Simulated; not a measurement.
# Sb2Ni2Sm, ωPBEh: a self-consistent calculation at fixed positions

Program: an electronic-structure code (development build), plane waves with its own PAW datasets. The cell is a known structure type with other elements put in, at an estimated volume. It was generated, and needn't be a real material.

## Input

Lengths are in Å, energies in eV and positions fractional. Keys for the starting density, mixing and convergence are left out.

```yaml
crystal:
  lattice:
    - [0.0, 4.197042, 0.0]
    - [4.197042, 0.0, 0.0]
    - [2.098521, 2.098521, -5.045935]
  atoms:
    - { symbol: Sb, position: [0.3748, 0.3748, 0.2504] }
    - { symbol: Sb, position: [0.6252, 0.6252, 0.7496] }
    - { symbol: Ni, position: [0.75, 0.25, 0.5], spin: 2.0 }
    - { symbol: Ni, position: [0.25, 0.75, 0.5], spin: -2.0 }
    - { symbol: Sm, position: [0.0, 0.0, 0.0], spin: 5.0 }
kpoints:
  mp_grid: { grid: [5, 5, 4], shift: [0, 0, 0] }
magnetization:
  spin_polarized: true
scf:
  occupations: { method: methfessel_paxton, width: 0.0264 }
hamiltonian:
  pseudopotentials: { kind: paw }
  xc: wpbeh
basis:
  ecutwfc: 420
```

## Result

- Free energy: -32890.0008 eV per cell, -6578.0002 eV per atom (its zero depends on the PAW datasets)
- Energy extrapolated to zero smearing: -32890.0008 eV per cell
- Valence electrons: 82
- k-points at the start of the run: 33
- Spin: collinear
- Total spin moment of the cell: about 5.5 μB

Electrons near each atom are the smooth valence density's integral over a sphere (radii in Å: Sb 1.40, Ni 1.38, Sm 1.40). The spheres may overlap, only waves up to 11 Å⁻¹ are summed, and the values aren't ionic charges. The spin moments are the program's own, from other spheres that don't overlap.

| Atom | Electrons | Spin moment, μB |
|---|---|---|
| Sb 1 | 13.64 | -0.01 |
| Sb 2 | 13.64 | -0.01 |
| Ni 3 | 18.09 | 0.00 |
| Ni 4 | 18.09 | 0.00 |
| Sm 5 | 13.71 | 5.42 |

Long-wave Fourier components of the smooth valence density, as its integral over the cell times exp(-iG·r), in electrons:

| h k l | d, Å | Re | Im |
|---|---|---|---|
| 0 0 1 | 5.046 | -20.1 | 0.00 |
| 0 1 0 | 3.875 | -4.34 | 0.00 |
| 0 1 1 | 3.875 | -4.35 | 0.00 |
| 1 0 0 | 3.875 | -4.34 | 0.00 |
| 1 0 1 | 3.875 | -4.34 | 0.00 |
| 1 1 1 | 2.968 | -1.22 | 0.00 |
| 1 -1 0 | 2.968 | -1.22 | 0.00 |
| 0 1 2 | 2.625 | 18.7 | 0.00 |
| 0 1 -1 | 2.625 | 18.7 | 0.00 |
| 1 0 2 | 2.625 | 18.7 | 0.00 |
| 1 0 -1 | 2.625 | 18.7 | 0.00 |
| 1 1 0 | 2.558 | 32.4 | 0.00 |
| 1 1 2 | 2.558 | 32.4 | 0.00 |
| 1 -1 1 | 2.558 | 32.4 | 0.00 |

This state isn't known to be the ground state. A hybrid can settle in a wrong state on a partly filled d or f shell, so these values are doubtful.
